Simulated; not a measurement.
# Mn2Se4Cs4, a composed functional +U: a self-consistent calculation at fixed positions

Program: an electronic-structure code (development build), plane waves with its own PAW datasets. The cell is a slab in vacuum. It was generated, and needn't be a real material.

## Input

Lengths are in Å, energies in eV and positions fractional. Keys for the starting density, mixing and convergence are left out.

```yaml
crystal:
  lattice:
    - [8.843903, 0.0, 0.0]
    - [-2.803254, -8.459809, 0.0]
    - [0.0, 0.0, 20.58592303]
  atoms:
    - { symbol: Mn, position: [0.113351, 0.10678, 0.4354049], spin: 4.5 }
    - { symbol: Mn, position: [0.328911, 0.33342, 0.56047083], spin: -4.5 }
    - { symbol: Se, position: [0.996243, 0.798316, 0.41847657], spin: 0.0 }
    - { symbol: Se, position: [0.448471, 0.640249, 0.57940037], spin: 0.0 }
    - { symbol: Se, position: [0.020778, 0.215413, 0.54337595], spin: 0.0 }
    - { symbol: Se, position: [0.420223, 0.229269, 0.45736131], spin: 0.0 }
    - { symbol: Cs, position: [0.66174, 0.953706, 0.4595013], spin: 0.0 }
    - { symbol: Cs, position: [0.782148, 0.482435, 0.54244778], spin: 0.0 }
    - { symbol: Cs, position: [0.184853, 0.873878, 0.58709648], spin: 0.0 }
    - { symbol: Cs, position: [0.262117, 0.553953, 0.41290352], spin: 0.0 }
kpoints:
  mp_grid: { grid: [2, 2, 1], shift: [0.0, 0.0, 0.0] }
magnetization:
  spin_polarized: true
scf:
  occupations: { method: fermi_dirac, width: 0.0875 }
hamiltonian:
  pseudopotentials: { kind: paw }
  xc: { exchange: r2scan, correlation: pbesol }
  hubbard:
    projectors: all-electron-ortho-atomic
    sites: [{ species: Mn, l: d, u_eff: 5.85 }]
efield:
  axis: 3
  dipole_correction: true
  amplitude: -0.016
basis:
  ecutwfc: 500
```

## Result

- Free energy: -52544.1317 eV per cell, -5254.4132 eV per atom (its zero depends on the PAW datasets)
- Energy extrapolated to zero smearing: -52544.1316 eV per cell
- Valence electrons: 130
- k-points at the start of the run: 4
- Spin: collinear
- Total spin moment of the cell: about 0.0 μB

Electrons near each atom are the smooth valence density's integral over a sphere (radii in Å: Mn 1.40, Se 1.40, Cs 1.40). The spheres may overlap, only waves up to 11 Å⁻¹ are summed, and the values aren't ionic charges. The spin moments are the program's own, from other spheres that don't overlap.

| Atom | Electrons | Spin moment, μB |
|---|---|---|
| Mn 1 | 13.70 | 4.62 |
| Mn 2 | 13.76 | -4.56 |
| Se 3 | 14.98 | -0.06 |
| Se 4 | 14.99 | 0.05 |
| Se 5 | 15.07 | -0.01 |
| Se 6 | 15.10 | 0.01 |
| Cs 7 | 6.69 | 0.00 |
| Cs 8 | 6.69 | 0.00 |
| Cs 9 | 6.69 | 0.00 |
| Cs 10 | 6.69 | 0.00 |

Long-wave Fourier components of the smooth valence density, as its integral over the cell times exp(-iG·r), in electrons:

| h k l | d, Å | Re | Im |
|---|---|---|---|
| 0 0 1 | 20.586 | -118 | -0.36 |
| 0 0 2 | 10.293 | 84.9 | 0.44 |
| 0 1 0 | 8.460 | 1.93 | -15.0 |
| 1 0 0 | 8.395 | 6.46 | -35.9 |
| 0 1 1 | 7.825 | -0.38 | 5.97 |
| 0 1 -1 | 7.825 | -4.17 | 27.9 |
| 1 0 1 | 7.774 | -4.03 | 21.2 |
| 1 0 -1 | 7.774 | -6.92 | 42.0 |
| 1 -1 0 | 7.197 | 39.9 | 0.13 |
| 0 0 3 | 6.862 | -41.8 | -0.10 |
| 1 -1 1 | 6.794 | -48.6 | -0.89 |
| 1 -1 -1 | 6.794 | -24.8 | 0.46 |
| 0 1 2 | 6.536 | -0.45 | -1.19 |
| 0 1 -2 | 6.536 | 6.58 | -41.5 |

This state isn't known to be the ground state.
